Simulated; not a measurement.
# I6Cs2Rh, PBE: a self-consistent calculation at fixed positions

Program: an electronic-structure code (development build), plane waves with its own PAW datasets. The cell is a known structure type with other elements put in, then strained and with its atoms displaced. It was generated, and needn't be a real material.

## Input

Lengths are in Å, energies in eV and positions fractional. Keys for the starting density, mixing and convergence are left out.

```yaml
crystal:
  lattice:
    - [0.00704, 5.816592, 5.621021]
    - [5.763055, -0.051863, 5.679924]
    - [5.690037, 5.802477, 0.021155]
  atoms:
    - { symbol: I, position: [0.741575, 0.226176, 0.218068] }
    - { symbol: I, position: [0.242942, 0.762799, 0.254889] }
    - { symbol: I, position: [0.23285, 0.774502, 0.740245] }
    - { symbol: I, position: [0.764714, 0.261467, 0.763039] }
    - { symbol: I, position: [0.218411, 0.221947, 0.788138] }
    - { symbol: I, position: [0.745383, 0.752907, 0.249223] }
    - { symbol: Cs, position: [0.24434, 0.229062, 0.268054] }
    - { symbol: Cs, position: [0.779302, 0.769677, 0.731988] }
    - { symbol: Rh, position: [0.984448, 0.048748, 0.985702] }
kpoints:
  mp_grid: { grid: [3, 3, 3], shift: [0.5, 0.0, 0.5] }
magnetization:
  spin_polarized: false
scf:
  occupations: { method: fermi_dirac }
  lower_state_search: "off"
hamiltonian:
  pseudopotentials: { kind: paw }
  xc: pbe
basis:
  ecutwfc: 420
```

## Result

- Free energy: -62827.4594 eV per cell, -6980.8288 eV per atom (its zero depends on the PAW datasets)
- Energy extrapolated to zero smearing: -62827.3423 eV per cell
- Valence electrons: 137
- k-points at the start of the run: 14
- Spin: not polarised

Electrons near each atom are the smooth valence density's integral over a sphere (radii in Å: I 1.40, Cs 1.40, Rh 1.40). The spheres may overlap, only waves up to 11 Å⁻¹ are summed, and the values aren't ionic charges.

| Atom | Electrons |
|---|---|
| I 1 | 15.21 |
| I 2 | 15.04 |
| I 3 | 15.05 |
| I 4 | 15.11 |
| I 5 | 15.25 |
| I 6 | 15.03 |
| Cs 7 | 6.69 |
| Cs 8 | 6.68 |
| Rh 9 | 16.48 |

Long-wave Fourier components of the smooth valence density, as its integral over the cell times exp(-iG·r), in electrons:

| h k l | d, Å | Re | Im |
|---|---|---|---|
| 0 1 0 | 6.689 | 24.0 | -4.17 |
| 1 1 1 | 6.610 | 23.6 | -0.67 |
| 1 0 0 | 6.596 | 22.1 | 1.63 |
| 0 0 1 | 6.576 | 20.1 | 1.10 |
| 1 0 1 | 5.835 | 30.2 | 12.1 |
| 0 1 1 | 5.722 | 31.2 | -11.8 |
| 1 1 0 | 5.639 | 31.4 | -8.28 |
| 1 -1 0 | 4.109 | -3.22 | 1.92 |
| 0 1 -1 | 4.068 | -3.26 | -12.6 |
| 1 1 2 | 4.063 | 0.07 | -4.89 |
| 1 2 1 | 4.045 | -2.42 | -20.3 |
| 2 1 1 | 4.042 | -3.10 | 5.19 |
| 1 0 -1 | 3.989 | -1.81 | -4.09 |
| 1 -1 1 | 3.523 | 12.7 | 6.04 |

This state isn't known to be the ground state.
